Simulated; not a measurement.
# Cr4Si2O8, PBE +U: a self-consistent calculation at fixed positions

Program: an electronic-structure code (development build), plane waves with its own PAW datasets. The cell is a known structure type with other elements put in, at an estimated volume. It was generated, and needn't be a real material.

## Input

Lengths are in Å, energies in eV and positions fractional. Keys for the starting density, mixing and convergence are left out.

```yaml
crystal:
  lattice:
    - [0.0, 4.10803492, 4.10803492]
    - [4.10803492, 0.0, 4.10803492]
    - [4.10803492, 4.10803492, 0.0]
  atoms:
    - { symbol: Cr, position: [0.625, 0.625, 0.625], spin: 3.0 }
    - { symbol: Cr, position: [0.125, 0.625, 0.625], spin: 3.0 }
    - { symbol: Cr, position: [0.625, 0.625, 0.125], spin: 3.0 }
    - { symbol: Cr, position: [0.625, 0.125, 0.625], spin: 3.0 }
    - { symbol: Si, position: [0.0, 0.0, 0.0] }
    - { symbol: Si, position: [0.25, 0.25, 0.25] }
    - { symbol: O, position: [0.3685, 0.3685, 0.3685] }
    - { symbol: O, position: [0.3555, 0.8815, 0.8815] }
    - { symbol: O, position: [0.3685, 0.3685, 0.8945] }
    - { symbol: O, position: [0.8815, 0.3555, 0.8815] }
    - { symbol: O, position: [0.8945, 0.3685, 0.3685] }
    - { symbol: O, position: [0.8815, 0.8815, 0.8815] }
    - { symbol: O, position: [0.3685, 0.8945, 0.3685] }
    - { symbol: O, position: [0.8815, 0.8815, 0.3555] }
kpoints:
  mp_grid: { grid: [4, 4, 4], shift: [0.0, 0.0, 0.0] }
magnetization:
  spin_polarized: true
scf:
  occupations: { method: fermi_dirac, width: 0.0126 }
hamiltonian:
  pseudopotentials: { kind: paw }
  xc: pbe
  hubbard:
    projectors: all-electron-ortho-atomic
    sites: [{ species: Cr, l: d, u_eff: 4.3 }]
basis:
  ecutwfc: 420
```

## Result

- Free energy: -19320.5237 eV per cell, -1380.0374 eV per atom (its zero depends on the PAW datasets)
- Energy extrapolated to zero smearing: -19320.5237 eV per cell
- Valence electrons: 112
- k-points at the start of the run: 36 (the crystal's symmetry wasn't imposed)
- Spin: collinear
- Total spin moment of the cell: about 0.0 μB

Electrons near each atom are the smooth valence density's integral over a sphere (radii in Å: Cr 1.40, Si 1.40, O 0.95). The spheres may overlap, only waves up to 11 Å⁻¹ are summed, and the values aren't ionic charges. The spin moments are the program's own, from other spheres that don't overlap.

| Atom | Electrons | Spin moment, μB |
|---|---|---|
| Cr 1 | 13.54 | -3.16 |
| Cr 2 | 13.54 | -3.16 |
| Cr 3 | 13.54 | 3.16 |
| Cr 4 | 13.54 | 3.16 |
| Si 5 | 6.28 | 0.00 |
| Si 6 | 6.28 | 0.00 |
| O 7 | 5.86 | 0.04 |
| O 8 | 5.86 | -0.01 |
| O 9 | 5.86 | 0.01 |
| O 10 | 5.86 | -0.04 |
| O 11 | 5.86 | -0.01 |
| O 12 | 5.86 | 0.04 |
| O 13 | 5.86 | -0.04 |
| O 14 | 5.86 | 0.01 |

Long-wave Fourier components of the smooth valence density, as its integral over the cell times exp(-iG·r), in electrons:

| h k l | d, Å | Re | Im |
|---|---|---|---|
| 0 0 1 | 4.744 | -12.3 | 12.3 |
| 0 1 0 | 4.744 | -12.3 | 12.3 |
| 1 0 0 | 4.744 | -12.3 | 12.3 |
| 1 1 1 | 4.744 | -12.3 | -12.3 |
| 0 1 -1 | 2.905 | 1.81 | 0.00 |
| 1 0 -1 | 2.905 | 1.79 | 0.00 |
| 1 1 2 | 2.905 | 1.81 | 0.00 |
| 1 -1 0 | 2.905 | 1.81 | 0.00 |
| 1 2 1 | 2.905 | 1.79 | 0.00 |
| 2 1 1 | 2.905 | 1.81 | 0.00 |
| 0 1 2 | 2.477 | 12.6 | 12.6 |
| 0 2 1 | 2.477 | 12.5 | 12.5 |
| 1 0 2 | 2.477 | 12.5 | 12.5 |
| 1 -1 1 | 2.477 | 12.5 | -12.5 |

This state isn't known to be the ground state.
